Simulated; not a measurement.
# Fe6Ge6Mg, r2SCAN: a self-consistent calculation at fixed positions

Program: an electronic-structure code (development build), plane waves with its own PAW datasets. The cell is strained, with displaced atoms. It was generated, and needn't be a real material.

## Input

Lengths are in Å, energies in eV and positions fractional. Keys for the starting density, mixing and convergence are left out.

```yaml
crystal:
  lattice:
    - [2.538721, 4.420384, 0.008438]
    - [-2.578684, 4.443457, 0.013683]
    - [-0.008327, 0.020278, 8.143685]
  atoms:
    - { symbol: Fe, position: [0.521082, 0.483063, 0.252033] }
    - { symbol: Fe, position: [0.520705, 0.008582, 0.235669] }
    - { symbol: Fe, position: [0.992145, 0.509752, 0.256339] }
    - { symbol: Fe, position: [0.024898, 0.50498, 0.751521] }
    - { symbol: Fe, position: [0.496082, 0.031629, 0.778109] }
    - { symbol: Fe, position: [0.492454, 0.48612, 0.724898] }
    - { symbol: Ge, position: [0.370701, 0.298061, 0.986164] }
    - { symbol: Ge, position: [0.724276, 0.645802, 0.011514] }
    - { symbol: Mg, position: [0.025053, 0.00648, 0.991863] }
    - { symbol: Ge, position: [0.993049, 0.049601, 0.338785] }
    - { symbol: Ge, position: [0.986082, 0.02524, 0.656773] }
    - { symbol: Ge, position: [0.333905, 0.344997, 0.507102] }
    - { symbol: Ge, position: [0.674886, 0.680182, 0.502151] }
kpoints:
  mp_grid: { grid: [4, 4, 3], shift: [0.0, 0.5, 0.5] }
magnetization:
  spin_polarized: false
scf:
  occupations: { method: fermi_dirac }
  lower_state_search: "off"
hamiltonian:
  pseudopotentials: { kind: paw }
  xc: r2scan
basis:
  ecutwfc: 500
```

## Result

- Free energy: -54653.9593 eV per cell, -4204.1507 eV per atom (its zero depends on the PAW datasets)
- Energy extrapolated to zero smearing: -54653.6355 eV per cell
- Valence electrons: 190
- k-points at the start of the run: 24
- Spin: not polarised

Electrons near each atom are the smooth valence density's integral over a sphere (radii in Å: Fe 1.40, Ge 1.40, Mg 1.40). The spheres may overlap, only waves up to 11 Å⁻¹ are summed, and the values aren't ionic charges.

| Atom | Electrons |
|---|---|
| Fe 1 | 15.96 |
| Fe 2 | 15.96 |
| Fe 3 | 16.03 |
| Fe 4 | 16.07 |
| Fe 5 | 16.23 |
| Fe 6 | 16.13 |
| Ge 7 | 13.49 |
| Ge 8 | 13.21 |
| Mg 9 | 8.86 |
| Ge 10 | 13.04 |
| Ge 11 | 13.02 |
| Ge 12 | 13.23 |
| Ge 13 | 13.07 |

Long-wave Fourier components of the smooth valence density, as the integral over the cell of the density times exp(-iG·r), in electrons:

| h k l | d, Å | Re | Im |
|---|---|---|---|
| 0 0 1 | 8.144 | -3.98 | 0.89 |
| 0 1 0 | 4.449 | -18.6 | -11.5 |
| 1 1 0 | 4.432 | -21.6 | 6.49 |
| 1 0 0 | 4.415 | -16.8 | 4.66 |
| 0 0 2 | 4.072 | -34.6 | -0.67 |
| 0 1 1 | 3.911 | 5.65 | -0.41 |
| 1 1 1 | 3.901 | -18.4 | 1.51 |
| 0 1 -1 | 3.897 | 0.82 | -0.72 |
| 1 1 -1 | 3.885 | -2.98 | 0.74 |
| 1 0 1 | 3.882 | 3.87 | -0.01 |
| 1 0 -1 | 3.880 | -13.1 | 1.37 |
| 0 1 2 | 3.010 | 8.32 | 10.0 |
| 1 1 2 | 3.006 | -0.08 | -10.5 |
| 0 1 -2 | 2.997 | 0.57 | -0.39 |

This state isn't known to be the ground state. Spin polarisation was switched off, and a magnetic state may lie much lower.
